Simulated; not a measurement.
# Dy2B4C4Al, r2SCAN: a self-consistent calculation at fixed positions

Program: an electronic-structure code (development build), plane waves with its own PAW datasets. The cell is a crystal's, with a point defect. It was generated, and needn't be a real material.

## Input

Lengths are in Å, energies in eV and positions fractional. Keys for the starting density, mixing and convergence are left out.

```yaml
crystal:
  lattice:
    - [5.530026, -0.037132, -0.017795]
    - [-0.037132, 5.502858, -0.025914]
    - [-0.011846, -0.017251, 3.796993]
  atoms:
    - { symbol: Dy, position: [0.984587, 0.006146, 0.996558], spin: 5.0 }
    - { symbol: Dy, position: [0.496008, 0.504463, 0.037602], spin: -5.0 }
    - { symbol: B, position: [0.375448, 0.866484, 0.494289] }
    - { symbol: B, position: [0.137595, 0.345012, 0.489383] }
    - { symbol: B, position: [0.652163, 0.148419, 0.499703] }
    - { symbol: B, position: [0.829382, 0.65244, 0.46472] }
    - { symbol: C, position: [0.163454, 0.662698, 0.465204] }
    - { symbol: C, position: [0.324996, 0.165279, 0.483287] }
    - { symbol: C, position: [0.863042, 0.334157, 0.525795] }
    - { symbol: C, position: [0.675004, 0.817839, 0.497278] }
    - { symbol: Al, position: [0.968571, 0.495144, 0.97077] }
kpoints:
  mp_grid: { grid: [3, 3, 5], shift: [0.0, 0.5, 0.5] }
magnetization:
  spin_polarized: true
scf:
  occupations: { method: cold, width: 0.1327 }
hamiltonian:
  pseudopotentials: { kind: paw }
  xc: r2scan
basis:
  ecutwfc: 500
```

## Result

- Free energy: -23408.8747 eV per cell, -2128.0795 eV per atom (its zero depends on the PAW datasets)
- Energy extrapolated to zero smearing: -23408.8770 eV per cell
- Valence electrons: 71
- k-points at the start of the run: 23
- Spin: collinear
- Total spin moment of the cell: about -0.1 μB

Electrons near each atom are the smooth valence density's integral over a sphere (radii in Å: Dy 1.40, B 1.15, C 1.06, Al 1.40). The spheres may overlap, only waves up to 11 Å⁻¹ are summed, and the values aren't ionic charges. The spin moments are the program's own, from other spheres that don't overlap.

| Atom | Electrons | Spin moment, μB |
|---|---|---|
| Dy 1 | 18.00 | 4.52 |
| Dy 2 | 18.03 | -4.52 |
| B 3 | 3.38 | 0.00 |
| B 4 | 4.04 | 0.00 |
| B 5 | 3.23 | -0.01 |
| B 6 | 4.11 | 0.00 |
| C 7 | 4.00 | 0.00 |
| C 8 | 4.17 | 0.00 |
| C 9 | 4.38 | 0.00 |
| C 10 | 4.45 | 0.00 |
| Al 11 | 3.03 | 0.00 |

Long-wave Fourier components of the smooth valence density, as its integral over the cell times exp(-iG·r), in electrons:

| h k l | d, Å | Re | Im |
|---|---|---|---|
| 1 0 0 | 5.530 | 2.31 | 1.79 |
| 0 1 0 | 5.502 | -1.95 | -0.26 |
| 1 -1 0 | 3.927 | 23.6 | 3.24 |
| 1 1 0 | 3.874 | 21.6 | -0.46 |
| 0 0 1 | 3.797 | 11.2 | -4.09 |
| 1 0 -1 | 3.139 | 1.45 | -2.46 |
| 0 1 -1 | 3.139 | -1.25 | -3.57 |
| 1 0 1 | 3.121 | -0.37 | 4.38 |
| 0 1 1 | 3.111 | 0.72 | 3.18 |
| 2 0 0 | 2.765 | 18.4 | 3.18 |
| 0 2 0 | 2.751 | 17.8 | -1.85 |
| 1 -1 1 | 2.732 | 25.6 | -1.10 |
| 1 1 -1 | 2.727 | 26.8 | 3.36 |
| 1 -1 -1 | 2.727 | 26.1 | 4.34 |

A later search on this cell and these settings reached a state 1.3 meV per atom lower, so the state above isn't the ground state. An open f shell has many self-consistent states, and a run often ends in a higher one.
